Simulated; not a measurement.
# Sn2S6Li4, PBEsol with spin-orbit coupling: a self-consistent calculation at fixed positions

Program: an electronic-structure code (development build), plane waves with its own PAW datasets. The cell is a known structure type with other elements put in, at an estimated volume. It was generated, and needn't be a real material.

## Input

Lengths are in Å, energies in eV and positions fractional. Keys for the starting density, mixing and convergence are left out.

```yaml
crystal:
  lattice:
    - [0.0, 7.00006, 0.0]
    - [6.075575, -3.50003, 0.0]
    - [3.878412, 0.0, -6.46499]
  atoms:
    - { symbol: Sn, position: [0.15932, 0.4856, 0.8429] }
    - { symbol: Sn, position: [0.32628, 0.4856, 0.3429] }
    - { symbol: S, position: [0.18079, 0.20634, 0.7315] }
    - { symbol: S, position: [0.02555, 0.20634, 0.2315] }
    - { symbol: S, position: [0.53428, 0.86988, 0.7212] }
    - { symbol: S, position: [0.3356, 0.86988, 0.2212] }
    - { symbol: S, position: [0.85252, 0.53364, 0.7492] }
    - { symbol: S, position: [0.68112, 0.53364, 0.2492] }
    - { symbol: Li, position: [0.496, 0.122, 0.84] }
    - { symbol: Li, position: [0.626, 0.122, 0.34] }
    - { symbol: Li, position: [0.783, 0.744, 0.897] }
    - { symbol: Li, position: [0.961, 0.744, 0.397] }
kpoints:
  mp_grid: { grid: [3, 4, 3], shift: [0.0, 0.0, 0.0] }
magnetization:
  noncollinear: true
  spin_orbit: true
scf:
  occupations: { method: gaussian, width: 0.1215 }
hamiltonian:
  pseudopotentials: { kind: paw_fr }
  xc: pbesol
basis:
  ecutwfc: 420
```

## Result

- Free energy: -18035.8362 eV per cell, -1502.9864 eV per atom (its zero depends on the PAW datasets)
- Energy extrapolated to zero smearing: -18035.8362 eV per cell
- Valence electrons: 76
- k-points at the start of the run: 19
- Spin: spinor wavefunctions, with every site's spin moment under 0.01 μB

Electrons near each atom are the smooth valence density's integral over a sphere (radii in Å: Sn 1.40, S 1.32, Li 1.40). The spheres may overlap, only waves up to 11 Å⁻¹ are summed, and the values aren't ionic charges.

| Atom | Electrons |
|---|---|
| Sn 1 | 12.30 |
| Sn 2 | 12.30 |
| S 3 | 5.27 |
| S 4 | 5.27 |
| S 5 | 5.31 |
| S 6 | 5.31 |
| S 7 | 5.34 |
| S 8 | 5.34 |
| Li 9 | 2.76 |
| Li 10 | 2.76 |
| Li 11 | 2.88 |
| Li 12 | 2.88 |

Long-wave Fourier components of the smooth valence density, as its integral over the cell times exp(-iG·r), in electrons:

| h k l | d, Å | Re | Im |
|---|---|---|---|
| 1 0 0 | 5.811 | -0.04 | -15.3 |
| 1 -1 0 | 5.811 | -0.04 | 15.3 |
| 0 1 0 | 5.210 | -19.3 | -0.56 |
| 1 0 1 | 5.112 | 3.94 | 7.90 |
| 1 -1 -1 | 5.112 | -3.94 | 7.90 |
| 1 0 -1 | 3.812 | 4.96 | -6.26 |
| 1 -1 1 | 3.812 | -4.96 | -6.26 |
| 0 1 2 | 3.741 | 7.15 | -13.6 |
| 1 1 1 | 3.505 | -6.79 | -22.0 |
| 1 -2 -1 | 3.505 | 6.79 | -22.0 |
| 2 -1 0 | 3.500 | 22.5 | 0.00 |
| 1 0 2 | 3.248 | 10.1 | 6.13 |
| 1 -1 -2 | 3.248 | 10.1 | -6.13 |
| 0 0 2 | 3.232 | -24.7 | 19.3 |

This state isn't known to be the ground state.
